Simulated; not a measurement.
# Ti8O23Ba8, PBE: a self-consistent calculation at fixed positions

Program: an electronic-structure code (development build), plane waves with its own PAW datasets. The cell is a crystal's, with a point defect. It was generated, and needn't be a real material.

## Input

Lengths are in Å, energies in eV and positions fractional. Keys for the starting density, mixing and convergence are left out.

```yaml
crystal:
  lattice:
    - [8.00921162, 0.0, 0.0]
    - [0.0, 8.00921162, 0.0]
    - [0.0, 0.0, 8.00921162]
  atoms:
    - { symbol: Ti, position: [0.0, 0.0, 0.0] }
    - { symbol: Ti, position: [0.0, 0.0, 0.5] }
    - { symbol: Ti, position: [0.0, 0.5, 0.0] }
    - { symbol: Ti, position: [0.0, 0.5, 0.5] }
    - { symbol: Ti, position: [0.5, 0.0, 0.0] }
    - { symbol: Ti, position: [0.5, 0.0, 0.5] }
    - { symbol: Ti, position: [0.5, 0.5, 0.0], spin: 1.0 }
    - { symbol: Ti, position: [0.5, 0.5, 0.5], spin: 1.0 }
    - { symbol: O, position: [0.25, 0.0, 0.0] }
    - { symbol: O, position: [0.25, 0.0, 0.5] }
    - { symbol: O, position: [0.25, 0.5, 0.0] }
    - { symbol: O, position: [0.25, 0.5, 0.5] }
    - { symbol: O, position: [0.75, 0.0, 0.0] }
    - { symbol: O, position: [0.75, 0.0, 0.5] }
    - { symbol: O, position: [0.75, 0.5, 0.0] }
    - { symbol: O, position: [0.75, 0.5, 0.5] }
    - { symbol: O, position: [0.0, 0.25, 0.0] }
    - { symbol: O, position: [0.0, 0.25, 0.5] }
    - { symbol: O, position: [0.0, 0.75, 0.0] }
    - { symbol: O, position: [0.0, 0.75, 0.5] }
    - { symbol: O, position: [0.5, 0.25, 0.0] }
    - { symbol: O, position: [0.5, 0.25, 0.5] }
    - { symbol: O, position: [0.5, 0.75, 0.0] }
    - { symbol: O, position: [0.5, 0.75, 0.5] }
    - { symbol: O, position: [0.0, 0.0, 0.25] }
    - { symbol: O, position: [0.0, 0.0, 0.75] }
    - { symbol: O, position: [0.0, 0.5, 0.25] }
    - { symbol: O, position: [0.0, 0.5, 0.75] }
    - { symbol: O, position: [0.5, 0.0, 0.25] }
    - { symbol: O, position: [0.5, 0.0, 0.75] }
    - { symbol: O, position: [0.5, 0.5, 0.25] }
    - { symbol: Ba, position: [0.25, 0.25, 0.25] }
    - { symbol: Ba, position: [0.25, 0.25, 0.75] }
    - { symbol: Ba, position: [0.25, 0.75, 0.25] }
    - { symbol: Ba, position: [0.25, 0.75, 0.75] }
    - { symbol: Ba, position: [0.75, 0.25, 0.25] }
    - { symbol: Ba, position: [0.75, 0.25, 0.75] }
    - { symbol: Ba, position: [0.75, 0.75, 0.25] }
    - { symbol: Ba, position: [0.75, 0.75, 0.75] }
kpoints:
  mp_grid: { grid: [3, 3, 3], shift: [0.5, 0.5, 0.5] }
magnetization:
  spin_polarized: true
scf:
  occupations: { method: fermi_dirac, width: 0.0114 }
hamiltonian:
  pseudopotentials: { kind: paw }
  xc: pbe
basis:
  ecutwfc: 420
```

## Result

- Free energy: -80705.8809 eV per cell, -2069.3816 eV per atom (its zero depends on the PAW datasets)
- Energy extrapolated to zero smearing: -80705.8797 eV per cell
- Valence electrons: 314
- k-points at the start of the run: 6
- Spin: collinear

Electrons near each atom are the smooth valence density's integral over a sphere (radii in Å: Ti 1.40, O 0.95, Ba 1.40). The spheres may overlap, only waves up to 11 Å⁻¹ are summed, and the values aren't ionic charges. The spin moments are the program's own, from other spheres that don't overlap.

| Atom | Electrons | Spin moment, μB |
|---|---|---|
| Ti 1 | 11.67 | 0.02 |
| Ti 2 | 11.67 | 0.02 |
| Ti 3 | 11.68 | 0.09 |
| Ti 4 | 11.68 | 0.09 |
| Ti 5 | 11.68 | 0.09 |
| Ti 6 | 11.68 | 0.09 |
| Ti 7 | 11.50 | 0.29 |
| Ti 8 | 11.50 | 0.29 |
| O 9 | 5.70 | 0.00 |
| O 10 | 5.70 | 0.00 |
| O 11 | 5.70 | -0.01 |
| O 12 | 5.70 | -0.01 |
| O 13 | 5.70 | 0.00 |
| O 14 | 5.70 | 0.00 |
| O 15 | 5.70 | -0.01 |
| O 16 | 5.70 | -0.01 |
| O 17 | 5.70 | 0.00 |
| O 18 | 5.70 | 0.00 |
| O 19 | 5.70 | 0.00 |
| O 20 | 5.70 | 0.00 |
| O 21 | 5.70 | -0.01 |
| O 22 | 5.70 | -0.01 |
| O 23 | 5.70 | -0.01 |
| O 24 | 5.70 | -0.01 |
| O 25 | 5.70 | 0.00 |
| O 26 | 5.70 | 0.01 |
| O 27 | 5.70 | -0.01 |
| O 28 | 5.70 | 0.00 |
| O 29 | 5.70 | -0.01 |
| O 30 | 5.70 | 0.00 |
| O 31 | 5.68 | 0.01 |
| Ba 32 | 7.45 | 0.00 |
| Ba 33 | 7.45 | 0.02 |
| Ba 34 | 7.45 | 0.00 |
| Ba 35 | 7.45 | 0.02 |
| Ba 36 | 7.45 | 0.00 |
| Ba 37 | 7.45 | 0.02 |
| Ba 38 | 7.45 | 0.00 |
| Ba 39 | 7.45 | 0.02 |

Long-wave Fourier components of the smooth valence density, as its integral over the cell times exp(-iG·r), in electrons:

| h k l | d, Å | Re | Im |
|---|---|---|---|
| 0 0 1 | 8.009 | 0.00 | -5.88 |
| 0 1 0 | 8.009 | 5.84 | 0.00 |
| 1 0 0 | 8.009 | 5.84 | 0.00 |
| 0 1 1 | 5.663 | 0.00 | 5.65 |
| 0 1 -1 | 5.663 | 0.00 | -5.65 |
| 1 0 1 | 5.663 | 0.00 | 5.65 |
| 1 0 -1 | 5.663 | 0.00 | -5.65 |
| 1 1 0 | 5.663 | -5.65 | 0.00 |
| 1 -1 0 | 5.663 | -5.65 | 0.00 |
| 1 1 1 | 4.624 | 0.00 | -5.45 |
| 1 1 -1 | 4.624 | 0.00 | 5.45 |
| 1 -1 1 | 4.624 | 0.00 | -5.45 |
| 1 -1 -1 | 4.624 | 0.00 | 5.45 |
| 0 0 2 | 4.005 | 73.6 | 0.00 |

This state isn't known to be the ground state.
